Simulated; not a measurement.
# Sr2Ga2H2Si2RbF3V, a composed functional: a self-consistent calculation at fixed positions

Program: an electronic-structure code (development build), plane waves with its own PAW datasets. The cell is a stack of two films. It was generated, and needn't be a real material.

## Input

Lengths are in Å, energies in eV and positions fractional. Keys for the starting density, mixing and convergence are left out.

```yaml
crystal:
  lattice:
    - [4.170655, 0.012363, 0.002835]
    - [0.013566, 4.534886, 0.000533]
    - [0.008601, 0.001474, 12.563184]
  atoms:
    - { symbol: Sr, position: [0.795464, 0.453075, 0.054948] }
    - { symbol: Sr, position: [0.319468, 0.445398, 0.357653] }
    - { symbol: Ga, position: [0.82138, 0.011236, 0.263803] }
    - { symbol: Ga, position: [0.272729, 0.986703, 0.573028] }
    - { symbol: H, position: [0.844358, 0.358518, 0.257371] }
    - { symbol: H, position: [0.304305, 0.429526, 0.573242] }
    - { symbol: Si, position: [0.337491, 0.925768, 0.170804] }
    - { symbol: Si, position: [0.816238, 0.896597, 0.466534] }
    - { symbol: Rb, position: [0.694123, 0.996401, 0.890733] }
    - { symbol: F, position: [0.193904, 0.517027, 0.888369] }
    - { symbol: F, position: [0.678788, 0.511109, 0.736799] }
    - { symbol: F, position: [0.193228, 0.014996, 0.735875] }
    - { symbol: V, position: [0.199693, 0.496735, 0.751668] }
kpoints:
  mp_grid: { grid: [4, 4, 2], shift: [0.0, 0.0, 0.0] }
magnetization:
  spin_polarized: false
scf:
  occupations: { method: fermi_dirac, width: 0.0158 }
  lower_state_search: "off"
hamiltonian:
  pseudopotentials: { kind: paw }
  xc: { exchange: pbe, correlation: pbe }
basis:
  ecutwfc: 420
```

## Result

- Free energy: -24563.5865 eV per cell, -1889.5067 eV per atom (its zero depends on the PAW datasets)
- Energy extrapolated to zero smearing: -24563.5788 eV per cell
- Valence electrons: 99
- k-points at the start of the run: 20
- Spin: not polarised

Electrons near each atom are the smooth valence density's integral over a sphere (radii in Å: Sr 1.40, Ga 1.40, H 0.66, Si 1.40, Rb 1.40, F 0.96, V 1.40). The spheres may overlap, only waves up to 11 Å⁻¹ are summed, and the values aren't ionic charges.

| Atom | Electrons |
|---|---|
| Sr 1 | 8.07 |
| Sr 2 | 8.09 |
| Ga 3 | 12.40 |
| Ga 4 | 12.01 |
| H 5 | 0.71 |
| H 6 | 0.58 |
| Si 7 | 3.29 |
| Si 8 | 3.22 |
| Rb 9 | 7.51 |
| F 10 | 6.80 |
| F 11 | 6.69 |
| F 12 | 6.70 |
| V 13 | 12.71 |

Long-wave Fourier components of the smooth valence density, as its integral over the cell times exp(-iG·r), in electrons:

| h k l | d, Å | Re | Im |
|---|---|---|---|
| 0 0 1 | 12.563 | -1.63 | 13.9 |
| 0 0 2 | 6.282 | -21.3 | 4.74 |
| 0 1 0 | 4.535 | 0.89 | -2.18 |
| 0 1 1 | 4.266 | -15.5 | -12.3 |
| 0 1 -1 | 4.265 | -9.63 | 10.4 |
| 0 0 3 | 4.188 | 2.56 | 1.05 |
| 1 0 0 | 4.171 | 4.79 | -10.8 |
| 1 0 1 | 3.960 | 24.4 | 13.9 |
| 1 0 -1 | 3.957 | -18.0 | 15.5 |
| 0 1 2 | 3.677 | 4.08 | -7.35 |
| 0 1 -2 | 3.676 | 2.31 | 10.9 |
| 1 0 2 | 3.477 | -7.74 | 0.67 |
| 1 0 -2 | 3.472 | -2.71 | -0.15 |
| 0 0 4 | 3.141 | 13.5 | -11.1 |

This state isn't known to be the ground state.
